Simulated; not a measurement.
# IrSn2, HSE06: a self-consistent calculation at fixed positions

Program: an electronic-structure code (development build), plane waves with its own PAW datasets. The cell matches entry 9009019 of the Crystallography Open Database, at 1.012 times its volume per atom.

## Input

Lengths are in Å, energies in eV and positions fractional. Keys for the starting density, mixing and convergence are left out.

```yaml
crystal:
  lattice:
    - [0.0, 3.18129362, 3.18129362]
    - [3.18129362, 0.0, 3.18129362]
    - [3.18129362, 3.18129362, 0.0]
  atoms:
    - { symbol: Ir, position: [0.0, 0.0, 0.0], spin: 1.0 }
    - { symbol: Sn, position: [0.25, 0.25, 0.25] }
    - { symbol: Sn, position: [0.75, 0.75, 0.75] }
kpoints:
  mp_grid: { grid: [3, 3, 3], shift: [0, 0, 0] }
magnetization:
  spin_polarized: true
scf:
  occupations: { method: fermi_dirac }
hamiltonian:
  pseudopotentials: { kind: paw }
  xc: hse06
basis:
  ecutwfc: 420
```

## Result

The hybrid ran on the mesh above. Its free energy and density were then corrected to a 5×5×5 mesh, by adding the change that a PBE run showed between the two meshes.

- Free energy: -23994.8396 eV per cell, -7998.2799 eV per atom (its zero depends on the PAW datasets)
- Valence electrons: 45
- k-points at the start of the run: 4
- Spin: collinear, with every site's spin moment under 0.01 μB

Electrons near each atom are the smooth valence density's integral over a sphere (radii in Å: Ir 1.40, Sn 1.40). The spheres may overlap, only waves up to 11 Å⁻¹ are summed, and the values aren't ionic charges.

| Atom | Electrons |
|---|---|
| Ir 1 | 16.18 |
| Sn 2 | 12.31 |
| Sn 3 | 12.31 |

Long-wave Fourier components of the smooth valence density, as its integral over the cell times exp(-iG·r), in electrons:

| h k l | d, Å | Re | Im |
|---|---|---|---|
| 0 0 1 | 3.673 | 11.9 | 0.00 |
| 0 1 0 | 3.673 | 11.9 | 0.00 |
| 1 0 0 | 3.673 | 11.9 | 0.00 |
| 1 1 1 | 3.673 | 11.9 | 0.00 |
| 0 1 1 | 3.181 | -6.49 | 0.00 |
| 1 0 1 | 3.181 | -6.49 | 0.00 |
| 1 1 0 | 3.181 | -6.49 | 0.00 |
| 1 1 2 | 2.249 | 19.0 | 0.00 |
| 1 -1 0 | 2.249 | 19.0 | 0.00 |
| 0 1 -1 | 2.249 | 19.0 | 0.00 |
| 1 0 -1 | 2.249 | 19.0 | 0.00 |
| 1 2 1 | 2.249 | 19.0 | 0.00 |
| 2 1 1 | 2.249 | 19.0 | 0.00 |
| 0 1 2 | 1.918 | 5.13 | 0.00 |

This state isn't known to be the ground state.
